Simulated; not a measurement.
# NbSbBr6, r2SCAN: a self-consistent calculation at fixed positions

Program: an electronic-structure code (development build), plane waves with its own PAW datasets. The cell is a known structure type with other elements put in, then strained and with its atoms displaced. It was generated, and needn't be a real material.

## Input

Lengths are in Å, energies in eV and positions fractional. Keys for the starting density, mixing and convergence are left out.

```yaml
crystal:
  lattice:
    - [0.024311, 7.545453, -0.021868]
    - [7.57284, 0.024311, -0.020886]
    - [3.814509, 3.801565, -5.79193]
  atoms:
    - { symbol: Nb, position: [0.990807, 0.012974, 0.014255] }
    - { symbol: Sb, position: [0.501163, 0.493293, 0.973181] }
    - { symbol: Br, position: [0.215444, 0.222774, 0.999529] }
    - { symbol: Br, position: [0.28605, 0.741539, 0.020611] }
    - { symbol: Br, position: [0.747753, 0.759438, 0.03087] }
    - { symbol: Br, position: [0.784558, 0.247751, 0.987855] }
    - { symbol: Br, position: [0.186944, 0.222754, 0.517577] }
    - { symbol: Br, position: [0.800587, 0.817548, 0.443965] }
kpoints:
  mp_grid: { grid: [3, 3, 3], shift: [0.0, 0.0, 0.0] }
magnetization:
  spin_polarized: false
scf:
  occupations: { method: fermi_dirac }
  lower_state_search: "off"
hamiltonian:
  pseudopotentials: { kind: paw }
  xc: r2scan
basis:
  ecutwfc: 500
```

## Result

- Free energy: -27823.0993 eV per cell, -3477.8874 eV per atom (its zero depends on the PAW datasets)
- Energy extrapolated to zero smearing: -27822.9756 eV per cell
- Valence electrons: 70
- k-points at the start of the run: 14
- Spin: not polarised

Electrons near each atom are the smooth valence density's integral over a sphere (radii in Å: Nb 1.40, Sb 1.40, Br 1.40). The spheres may overlap, only waves up to 11 Å⁻¹ are summed, and the values aren't ionic charges.

| Atom | Electrons |
|---|---|
| Nb 1 | 11.40 |
| Sb 2 | 12.82 |
| Br 3 | 6.32 |
| Br 4 | 6.12 |
| Br 5 | 6.10 |
| Br 6 | 6.22 |
| Br 7 | 6.03 |
| Br 8 | 6.13 |

Long-wave Fourier components of the smooth valence density, as its integral over the cell times exp(-iG·r), in electrons:

| h k l | d, Å | Re | Im |
|---|---|---|---|
| 0 1 1 | 6.347 | 0.75 | -4.38 |
| 1 0 1 | 6.332 | -2.18 | -2.08 |
| 0 1 0 | 6.316 | 2.43 | -1.75 |
| 1 0 0 | 6.299 | 3.11 | 1.04 |
| 0 0 1 | 5.770 | 33.5 | -1.52 |
| 1 1 1 | 5.362 | 31.8 | -1.33 |
| 1 -1 0 | 5.328 | 32.8 | 5.92 |
| 1 1 2 | 3.944 | 10.1 | -1.01 |
| 1 -1 1 | 3.915 | 11.2 | 1.39 |
| 1 -1 -1 | 3.914 | 10.5 | 2.56 |
| 1 1 0 | 3.913 | 12.4 | -2.18 |
| 0 2 1 | 3.786 | 9.76 | -1.03 |
| 2 0 1 | 3.773 | 10.7 | 5.83 |
| 0 1 2 | 3.437 | 0.62 | -6.15 |

This state isn't known to be the ground state.
